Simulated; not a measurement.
# O8Si2Na4, a composed functional: a self-consistent calculation at fixed positions

Program: an electronic-structure code (development build), plane waves with its own PAW datasets. The cell is a known structure type with other elements put in, at an estimated volume, with no exact symmetry. It was generated, and needn't be a real material.

## Input

Lengths are in Å, energies in eV and positions fractional. Keys for the starting density, mixing and convergence are left out.

```yaml
crystal:
  lattice:
    - [-0.02013638, 4.64980663, 4.56803281]
    - [4.58941878, -0.02319036, 4.57108679]
    - [4.56103533, 4.62447716, 0.00519308]
  atoms:
    - { symbol: O, position: [0.260477, 0.261214, 0.265706] }
    - { symbol: O, position: [0.294252, 0.737553, 0.733596] }
    - { symbol: O, position: [0.261031, 0.255935, 0.717851] }
    - { symbol: O, position: [0.730414, 0.289608, 0.740372] }
    - { symbol: O, position: [0.708444, 0.260496, 0.264577] }
    - { symbol: O, position: [0.738146, 0.739727, 0.733731] }
    - { symbol: O, position: [0.264665, 0.716068, 0.261544] }
    - { symbol: O, position: [0.739013, 0.738277, 0.285431] }
    - { symbol: Si, position: [0.376328, 0.371802, 0.372012] }
    - { symbol: Si, position: [0.628955, 0.622754, 0.622685] }
    - { symbol: Na, position: [0.99634, 0.999017, 0.004789] }
    - { symbol: Na, position: [0.498479, 0.00795, 0.995914] }
    - { symbol: Na, position: [0.997982, 0.001284, 0.50108] }
    - { symbol: Na, position: [0.998904, 0.50279, 0.000587] }
kpoints:
  mp_grid: { grid: [4, 4, 4], shift: [0.5, 0.0, 0.5] }
magnetization:
  spin_polarized: false
scf:
  occupations: { method: methfessel_paxton, width: 0.0151 }
  lower_state_search: "off"
hamiltonian:
  pseudopotentials: { kind: paw }
  xc:
    exchange: { pbe: { weight: 1.0, kappa: 0.496, mu: 0.2602 } }
    correlation: { pbe: { weight: 1.0, beta: 0.0819 } }
basis:
  ecutwfc: 420
```

## Result

- Free energy: -11758.6518 eV per cell, -839.9037 eV per atom (its zero depends on the PAW datasets)
- Energy extrapolated to zero smearing: -11758.6516 eV per cell
- Valence electrons: 92
- k-points at the start of the run: 32
- Spin: not polarised

Electrons near each atom are the smooth valence density's integral over a sphere (radii in Å: O 0.95, Si 1.40, Na 1.40). The spheres may overlap, only waves up to 11 Å⁻¹ are summed, and the values aren't ionic charges.

| Atom | Electrons |
|---|---|
| O 1 | 5.56 |
| O 2 | 5.53 |
| O 3 | 5.51 |
| O 4 | 5.55 |
| O 5 | 5.55 |
| O 6 | 5.53 |
| O 7 | 5.50 |
| O 8 | 5.54 |
| Si 9 | 4.80 |
| Si 10 | 4.97 |
| Na 11 | 8.37 |
| Na 12 | 8.38 |
| Na 13 | 8.37 |
| Na 14 | 8.36 |

Long-wave Fourier components of the smooth valence density, as its integral over the cell times exp(-iG·r), in electrons:

| h k l | d, Å | Re | Im |
|---|---|---|---|
| 0 1 0 | 5.332 | 7.68 | -0.31 |
| 1 0 0 | 5.328 | 6.70 | 0.33 |
| 1 1 1 | 5.297 | -7.01 | 0.33 |
| 0 0 1 | 5.289 | 7.12 | -0.06 |
| 1 0 1 | 4.649 | 0.01 | -0.66 |
| 0 1 1 | 4.585 | -0.01 | -0.38 |
| 1 1 0 | 4.567 | -0.17 | 0.38 |
| 1 -1 0 | 3.282 | 3.16 | -0.68 |
| 2 1 1 | 3.259 | -3.07 | -0.02 |
| 0 1 -1 | 3.257 | 2.75 | -0.36 |
| 1 1 2 | 3.247 | -2.94 | -0.24 |
| 1 2 1 | 3.239 | -2.77 | -0.33 |
| 1 0 -1 | 3.233 | 2.95 | 0.59 |
| 1 -1 1 | 2.803 | -15.3 | -0.72 |

This state isn't known to be the ground state.
